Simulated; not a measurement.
# KTbS2, r2SCAN: a self-consistent calculation at fixed positions

Program: an electronic-structure code (development build), plane waves with its own PAW datasets. The cell is disordered. It was generated, and needn't be a real material.

## Input

Lengths are in Å, energies in eV and positions fractional. Keys for the starting density, mixing and convergence are left out.

```yaml
crystal:
  lattice:
    - [4.749299, 0.993151, 0.124289]
    - [-1.311972, 4.827121, 0.142115]
    - [1.543934, -0.294677, 4.752997]
  atoms:
    - { symbol: K, position: [0.85222, 0.388472, 0.818936] }
    - { symbol: Tb, position: [0.195119, 0.079739, 0.194285] }
    - { symbol: S, position: [0.653046, 0.806469, 0.243982] }
    - { symbol: S, position: [0.599413, 0.851652, 0.703943] }
kpoints:
  mp_grid: { grid: [4, 4, 4], shift: [0.0, 0.5, 0.0] }
magnetization:
  spin_polarized: false
scf:
  occupations: { method: cold, width: 0.0386 }
hamiltonian:
  pseudopotentials: { kind: paw }
  xc: r2scan
basis:
  ecutwfc: 500
```

## Result

- Free energy: -13307.6590 eV per cell, -3326.9147 eV per atom (its zero depends on the PAW datasets)
- Energy extrapolated to zero smearing: -13307.6564 eV per cell
- Valence electrons: 40
- k-points at the start of the run: 32
- Spin: not polarised

Electrons near each atom are the smooth valence density's integral over a sphere (radii in Å: K 1.40, Tb 1.40, S 1.32). The spheres may overlap, only waves up to 11 Å⁻¹ are summed, and the values aren't ionic charges.

| Atom | Electrons |
|---|---|
| K 1 | 7.94 |
| Tb 2 | 16.83 |
| S 3 | 5.41 |
| S 4 | 5.37 |

Long-wave Fourier components of the smooth valence density, as its integral over the cell times exp(-iG·r), in electrons:

| h k l | d, Å | Re | Im |
|---|---|---|---|
| 0 1 0 | 4.972 | 12.4 | -3.80 |
| 0 0 1 | 4.730 | 7.01 | -8.02 |
| 1 0 0 | 4.607 | 2.99 | -2.48 |
| 1 0 1 | 3.973 | -11.8 | -4.74 |
| 0 1 -1 | 3.607 | 3.53 | 9.77 |
| 1 -1 0 | 3.422 | 5.80 | -3.92 |
| 1 1 0 | 3.338 | -7.53 | -19.6 |
| 1 -1 1 | 3.273 | -5.99 | -19.3 |
| 0 1 1 | 3.272 | -0.33 | -17.3 |
| 1 1 1 | 2.958 | -6.14 | -3.77 |
| 1 0 -1 | 2.884 | 16.0 | -0.84 |
| 1 1 -1 | 2.543 | 5.48 | -7.00 |
| 0 2 0 | 2.486 | 4.48 | -1.83 |
| 1 -1 -1 | 2.448 | 6.40 | 8.56 |

This state isn't known to be the ground state.
